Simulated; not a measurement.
# Te5Mo6Ag, PBE: a self-consistent calculation at fixed positions

Program: an electronic-structure code (development build), plane waves with its own PAW datasets. The cell is a crystal's, with a point defect. It was generated, and needn't be a real material.

## Input

Lengths are in Å, energies in eV and positions fractional. Keys for the starting density, mixing and convergence are left out.

```yaml
crystal:
  lattice:
    - [0.003811, 4.736762, -0.006856]
    - [9.001612, -2.361128, -0.001722]
    - [4.535841, 0.015618, -8.28464]
  atoms:
    - { symbol: Te, position: [0.895275, 0.782797, 0.637807] }
    - { symbol: Mo, position: [0.714401, 0.438984, 0.675528] }
    - { symbol: Mo, position: [0.294131, 0.574497, 0.31149] }
    - { symbol: Ag, position: [0.992455, 0.998852, 0.99535] }
    - { symbol: Mo, position: [0.84634, 0.695357, 0.384257] }
    - { symbol: Mo, position: [0.16445, 0.302085, 0.623545] }
    - { symbol: Te, position: [0.806748, 0.626582, 0.105485] }
    - { symbol: Te, position: [0.166569, 0.366669, 0.899324] }
    - { symbol: Te, position: [0.542938, 0.082367, 0.742446] }
    - { symbol: Te, position: [0.466736, 0.924197, 0.255745] }
    - { symbol: Mo, position: [0.679798, 0.360095, 0.433568] }
    - { symbol: Mo, position: [0.330638, 0.634682, 0.572843] }
kpoints:
  mp_grid: { grid: [4, 3, 2], shift: [0.0, 0.5, 0.5] }
magnetization:
  spin_polarized: false
scf:
  occupations: { method: fermi_dirac }
  lower_state_search: "off"
hamiltonian:
  pseudopotentials: { kind: paw }
  xc: pbe
basis:
  ecutwfc: 420
```

## Result

- Free energy: -72225.8792 eV per cell, -6018.8233 eV per atom (its zero depends on the PAW datasets)
- Energy extrapolated to zero smearing: -72225.8187 eV per cell
- Valence electrons: 183
- k-points at the start of the run: 12
- Spin: not polarised

Electrons near each atom are the smooth valence density's integral over a sphere (radii in Å: Te 1.40, Mo 1.40, Ag 1.40). The spheres may overlap, only waves up to 11 Å⁻¹ are summed, and the values aren't ionic charges.

| Atom | Electrons |
|---|---|
| Te 1 | 14.11 |
| Mo 2 | 12.67 |
| Mo 3 | 12.52 |
| Ag 4 | 17.88 |
| Mo 5 | 12.66 |
| Mo 6 | 12.57 |
| Te 7 | 14.11 |
| Te 8 | 14.09 |
| Te 9 | 14.13 |
| Te 10 | 14.10 |
| Mo 11 | 12.55 |
| Mo 12 | 12.63 |

Long-wave Fourier components of the smooth valence density, as its integral over the cell times exp(-iG·r), in electrons:

| h k l | d, Å | Re | Im |
|---|---|---|---|
| 0 0 1 | 8.282 | -22.0 | 11.9 |
| 0 1 1 | 7.926 | 63.1 | -7.03 |
| 0 1 0 | 7.895 | -21.6 | 14.1 |
| 0 1 2 | 4.717 | 6.22 | -2.40 |
| 0 1 -1 | 4.697 | -2.89 | -10.4 |
| 1 0 0 | 4.537 | 8.50 | 9.90 |
| 1 -1 0 | 4.537 | 11.7 | -6.73 |
| 0 2 1 | 4.502 | 17.6 | -11.3 |
| 1 0 1 | 4.239 | 23.7 | 3.89 |
| 1 -1 -1 | 4.228 | 18.5 | -0.06 |
| 0 0 2 | 4.141 | -2.34 | -12.8 |
| 0 2 2 | 3.963 | -18.1 | 10.8 |
| 0 2 0 | 3.947 | 10.3 | 2.83 |
| 1 -1 1 | 3.770 | 13.8 | 14.0 |

This state isn't known to be the ground state.
